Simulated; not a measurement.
# Sn3Pr, HSE06: a self-consistent calculation at fixed positions

Program: an electronic-structure code (development build), plane waves with its own PAW datasets. The cell matches entry 1539066 of the Crystallography Open Database, at 1.030 times its volume per atom.

## Input

Lengths are in Å, energies in eV and positions fractional. Keys for the starting density, mixing and convergence are left out.

```yaml
crystal:
  lattice:
    - [4.77171126, 0.0, 0.0]
    - [0.0, 4.77171126, 0.0]
    - [0.0, 0.0, 4.77171126]
  atoms:
    - { symbol: Sn, position: [0.0, 0.5, 0.5] }
    - { symbol: Sn, position: [0.5, 0.0, 0.5] }
    - { symbol: Sn, position: [0.5, 0.5, 0.0] }
    - { symbol: Pr, position: [0.0, 0.0, 0.0], spin: 1.4 }
  symmetry: { detect: false, time_reversal: true }
kpoints:
  mp_grid: { grid: [2, 2, 2], shift: [0, 0, 0] }
magnetization:
  spin_polarized: true
scf:
  occupations: { method: fermi_dirac }
hamiltonian:
  pseudopotentials: { kind: paw }
  xc: hse06
basis:
  ecutwfc: 420
```

## Result

The hybrid ran on the mesh above. Its free energy and density were then corrected to a 4×4×4 mesh, by adding the change that a PBE run showed between the two meshes.

- Free energy: -25024.6968 eV per cell, -6256.1742 eV per atom (its zero depends on the PAW datasets)
- Valence electrons: 55
- k-points at the start of the run: 8
- Spin: collinear
- Total spin moment of the cell: about 2.0 μB

Electrons near each atom are the smooth valence density's integral over a sphere (radii in Å: Sn 1.40, Pr 1.40). The spheres may overlap, only waves up to 11 Å⁻¹ are summed, and the values aren't ionic charges. The spin moments are the program's own, from other spheres that don't overlap.

| Atom | Electrons | Spin moment, μB |
|---|---|---|
| Sn 1 | 12.19 | -0.01 |
| Sn 2 | 12.19 | -0.01 |
| Sn 3 | 12.18 | -0.09 |
| Pr 4 | 10.37 | 2.05 |

Long-wave Fourier components of the smooth valence density, as its integral over the cell times exp(-iG·r), in electrons:

| h k l | d, Å | Re | Im |
|---|---|---|---|
| 0 0 1 | 4.772 | -2.09 | 0.00 |
| 0 1 0 | 4.772 | -2.07 | 0.00 |
| 1 0 0 | 4.772 | -2.07 | 0.00 |
| 0 1 1 | 3.374 | -2.54 | 0.00 |
| 0 1 -1 | 3.374 | -2.54 | 0.00 |
| 1 0 1 | 3.374 | -2.54 | 0.00 |
| 1 0 -1 | 3.374 | -2.54 | 0.00 |
| 1 1 0 | 3.374 | -2.52 | 0.00 |
| 1 -1 0 | 3.374 | -2.57 | 0.00 |
| 1 1 1 | 2.755 | 27.4 | 0.00 |
| 1 1 -1 | 2.755 | 27.4 | 0.00 |
| 1 -1 1 | 2.755 | 27.4 | 0.00 |
| 1 -1 -1 | 2.755 | 27.4 | 0.00 |
| 0 0 2 | 2.386 | 23.1 | 0.00 |

This state isn't known to be the ground state. A hybrid can settle in a wrong state on a partly filled d or f shell, so these values are doubtful.
